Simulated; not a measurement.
# Tl3U, a composed functional: a self-consistent calculation at fixed positions

Program: an electronic-structure code (development build), plane waves with its own PAW datasets. The cell matches entry 1527859 of the Crystallography Open Database, at 1.002 times its volume per atom.

## Input

Lengths are in Å, energies in eV and positions fractional. Keys for the starting density, mixing and convergence are left out.

```yaml
crystal:
  lattice:
    - [4.69076656, 0.0, 0.0]
    - [0.0, 4.69076656, 0.0]
    - [0.0, 0.0, 4.69076656]
  atoms:
    - { symbol: Tl, position: [0.0, 0.5, 0.5] }
    - { symbol: Tl, position: [0.5, 0.0, 0.5] }
    - { symbol: Tl, position: [0.5, 0.5, 0.0] }
    - { symbol: U, position: [0.0, 0.0, 0.0] }
kpoints:
  mp_grid: { grid: [4, 4, 4], shift: [0.0, 0.0, 0.0] }
magnetization:
  spin_polarized: false
scf:
  occupations: { method: fermi_dirac, width: 0.1124 }
  lower_state_search: standard
hamiltonian:
  pseudopotentials: { kind: paw }
  xc: { exchange: r2scan, correlation: pbe }
basis:
  ecutwfc: 500
```

## Result

- Free energy: -48466.1864 eV per cell, -12116.5466 eV per atom (its zero depends on the PAW datasets)
- Energy extrapolated to zero smearing: -48466.0358 eV per cell
- Valence electrons: 53
- k-points at the start of the run: 10
- Spin: not polarised

Electrons near each atom are the smooth valence density's integral over a sphere (radii in Å: Tl 1.40, U 1.40). The spheres may overlap, only waves up to 11 Å⁻¹ are summed, and the values aren't ionic charges.

| Atom | Electrons |
|---|---|
| Tl 1 | 11.38 |
| Tl 2 | 11.38 |
| Tl 3 | 11.38 |
| U 4 | 10.81 |

Long-wave Fourier components of the smooth valence density, as the integral over the cell of the density times exp(-iG·r), in electrons:

| h k l | d, Å | Re | Im |
|---|---|---|---|
| 0 0 1 | 4.691 | -0.58 | 0.00 |
| 0 1 0 | 4.691 | -0.58 | 0.00 |
| 1 0 0 | 4.691 | -0.58 | 0.00 |
| 0 1 1 | 3.317 | -1.45 | 0.00 |
| 0 1 -1 | 3.317 | -1.45 | 0.00 |
| 1 0 1 | 3.317 | -1.45 | 0.00 |
| 1 0 -1 | 3.317 | -1.45 | 0.00 |
| 1 1 0 | 3.317 | -1.45 | 0.00 |
| 1 -1 0 | 3.317 | -1.45 | 0.00 |
| 1 1 1 | 2.708 | 22.9 | 0.00 |
| 1 1 -1 | 2.708 | 22.9 | 0.00 |
| 1 -1 1 | 2.708 | 22.9 | 0.00 |
| 1 -1 -1 | 2.708 | 22.9 | 0.00 |
| 0 0 2 | 2.345 | 18.3 | 0.00 |

This state isn't known to be the ground state.
